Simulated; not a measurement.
# F12Co2Sn2, BLYP: a self-consistent calculation at fixed positions

Program: an electronic-structure code (development build), plane waves with its own PAW datasets. The cell is a slab in vacuum. It was generated, and needn't be a real material.

## Input

Lengths are in Å, energies in eV and positions fractional. Keys for the starting density, mixing and convergence are left out.

```yaml
crystal:
  lattice:
    - [5.072369, 0.0, 0.0]
    - [0.046493, -5.531358, 0.0]
    - [0.0, 0.0, 15.877314]
  atoms:
    - { symbol: F, position: [0.274578, 0.074406, 0.083002] }
    - { symbol: F, position: [0.756239, 0.688677, 0.305534] }
    - { symbol: F, position: [0.76567, 0.039469, 0.128857] }
    - { symbol: F, position: [0.192884, 0.545709, 0.360416] }
    - { symbol: F, position: [0.364389, 0.836361, 0.206158] }
    - { symbol: F, position: [0.849399, 0.396405, 0.4535] }
    - { symbol: F, position: [0.103792, 0.350712, 0.209441] }
    - { symbol: F, position: [0.59424, 0.906781, 0.432547] }
    - { symbol: F, position: [0.623199, 0.404509, 0.158459] }
    - { symbol: F, position: [0.141035, 0.945695, 0.392233] }
    - { symbol: F, position: [0.096702, 0.637612, 0.054782] }
    - { symbol: F, position: [0.53821, 0.191193, 0.304508] }
    - { symbol: Co, position: [0.463089, 0.426138, 0.017449] }
    - { symbol: Co, position: [0.947176, 0.010246, 0.27662] }
    - { symbol: Sn, position: [0.985921, 0.953649, 0.00341] }
    - { symbol: Sn, position: [0.435331, 0.490638, 0.259582] }
kpoints:
  mp_grid: { grid: [4, 3, 1], shift: [0.5, 0.5, 0.0] }
magnetization:
  spin_polarized: false
scf:
  occupations: { method: fermi_dirac }
  lower_state_search: "off"
hamiltonian:
  pseudopotentials: { kind: paw }
  xc: blyp
basis:
  ecutwfc: 420
```

## Result

- Free energy: -32062.3194 eV per cell, -2003.8950 eV per atom (its zero depends on the PAW datasets)
- Energy extrapolated to zero smearing: -32061.7878 eV per cell
- Valence electrons: 146
- k-points at the start of the run: 6
- Spin: not polarised

Electrons near each atom are the smooth valence density's integral over a sphere (radii in Å: F 0.96, Co 1.39, Sn 1.40). The spheres may overlap, only waves up to 11 Å⁻¹ are summed, and the values aren't ionic charges.

| Atom | Electrons |
|---|---|
| F 1 | 6.63 |
| F 2 | 6.64 |
| F 3 | 6.59 |
| F 4 | 6.59 |
| F 5 | 6.62 |
| F 6 | 6.32 |
| F 7 | 6.67 |
| F 8 | 6.32 |
| F 9 | 6.71 |
| F 10 | 6.41 |
| F 11 | 6.67 |
| F 12 | 6.72 |
| Co 13 | 15.67 |
| Co 14 | 15.63 |
| Sn 15 | 12.20 |
| Sn 16 | 12.78 |

Long-wave Fourier components of the smooth valence density, as the integral over the cell of the density times exp(-iG·r), in electrons:

| h k l | d, Å | Re | Im |
|---|---|---|---|
| 0 0 1 | 15.877 | 23.5 | -90.0 |
| 0 0 2 | 7.939 | -5.39 | 3.01 |
| 0 1 0 | 5.531 | 3.26 | -4.48 |
| 0 0 3 | 5.292 | 30.5 | -3.61 |
| 0 1 1 | 5.223 | -5.50 | -9.56 |
| 0 1 -1 | 5.223 | 0.33 | -3.41 |
| 1 0 0 | 5.072 | 0.42 | -4.10 |
| 1 0 1 | 4.832 | -5.92 | -9.20 |
| 1 0 -1 | 4.832 | -2.63 | -11.8 |
| 0 1 2 | 4.538 | -11.2 | 4.29 |
| 0 1 -2 | 4.538 | 7.01 | -2.23 |
| 1 0 2 | 4.274 | -1.08 | 4.42 |
| 1 0 -2 | 4.274 | 5.51 | -9.91 |
| 0 0 4 | 3.969 | 29.1 | -13.1 |

This state isn't known to be the ground state. Spin polarisation was switched off, and a magnetic state may lie much lower.
